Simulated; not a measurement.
# Y2O4Cu2, ωPBEh: a self-consistent calculation at fixed positions

Program: an electronic-structure code (development build), plane waves with its own PAW datasets. The cell is strained, with displaced atoms. It was generated, and needn't be a real material.

## Input

Lengths are in Å, energies in eV and positions fractional. Keys for the starting density, mixing and convergence are left out.

```yaml
crystal:
  lattice:
    - [1.790762, 3.103229, -0.001566]
    - [-1.789193, 3.102323, -0.000849]
    - [-0.002311, -0.004494, 11.544574]
  atoms:
    - { symbol: "Y", position: [0.985156, 0.045582, 0.002871] }
    - { symbol: "Y", position: [0.992855, 0.007477, 0.496357] }
    - { symbol: O, position: [0.359344, 0.339782, 0.089623] }
    - { symbol: O, position: [0.643157, 0.678681, 0.59423] }
    - { symbol: O, position: [0.327301, 0.330909, 0.408168] }
    - { symbol: O, position: [0.632748, 0.707955, 0.915782] }
    - { symbol: Cu, position: [0.339379, 0.323337, 0.243085] }
    - { symbol: Cu, position: [0.678391, 0.66837, 0.744348] }
kpoints:
  mp_grid: { grid: [4, 4, 1], shift: [0, 0, 0] }
magnetization:
  spin_polarized: false
scf:
  occupations: { method: fermi_dirac }
hamiltonian:
  pseudopotentials: { kind: paw }
  xc: wpbeh
basis:
  ecutwfc: 420
```

## Result

The hybrid ran on the mesh above. Its free energy and density were then corrected to a 6×6×2 mesh, by adding the change that a PBE run showed between the two meshes.

- Free energy: -23228.8815 eV per cell, -2903.6102 eV per atom (its zero depends on the PAW datasets)
- Valence electrons: 84
- k-points at the start of the run: 10
- Spin: not polarised

Electrons near each atom are the smooth valence density's integral over a sphere (radii in Å: Y 1.40, O 0.95, Cu 1.40). The spheres may overlap, only waves up to 11 Å⁻¹ are summed, and the values aren't ionic charges.

| Atom | Electrons |
|---|---|
| Y 1 | 8.94 |
| Y 2 | 8.85 |
| O 3 | 5.79 |
| O 4 | 5.78 |
| O 5 | 5.73 |
| O 6 | 5.73 |
| Cu 7 | 19.01 |
| Cu 8 | 18.99 |

Long-wave Fourier components of the smooth valence density, as the integral over the cell of the density times exp(-iG·r), in electrons:

| h k l | d, Å | Re | Im |
|---|---|---|---|
| 0 0 1 | 11.545 | 0.41 | -0.49 |
| 0 0 2 | 5.772 | -8.14 | -2.92 |
| 0 0 3 | 3.848 | 0.83 | -0.86 |
| 1 1 0 | 3.103 | -14.0 | -0.36 |
| 1 0 0 | 3.102 | -14.7 | 0.91 |
| 0 1 0 | 3.100 | -11.2 | -1.45 |
| 1 1 -1 | 2.997 | -32.7 | 1.68 |
| 1 0 -1 | 2.996 | 32.1 | -1.17 |
| 1 1 1 | 2.996 | 33.2 | -0.65 |
| 1 0 1 | 2.995 | -34.2 | 0.39 |
| 0 1 -1 | 2.994 | 34.6 | -1.70 |
| 0 1 1 | 2.994 | -34.3 | -1.84 |
| 0 0 4 | 2.886 | 27.3 | 5.17 |
| 1 1 -2 | 2.734 | 21.0 | -1.42 |

This state isn't known to be the ground state.
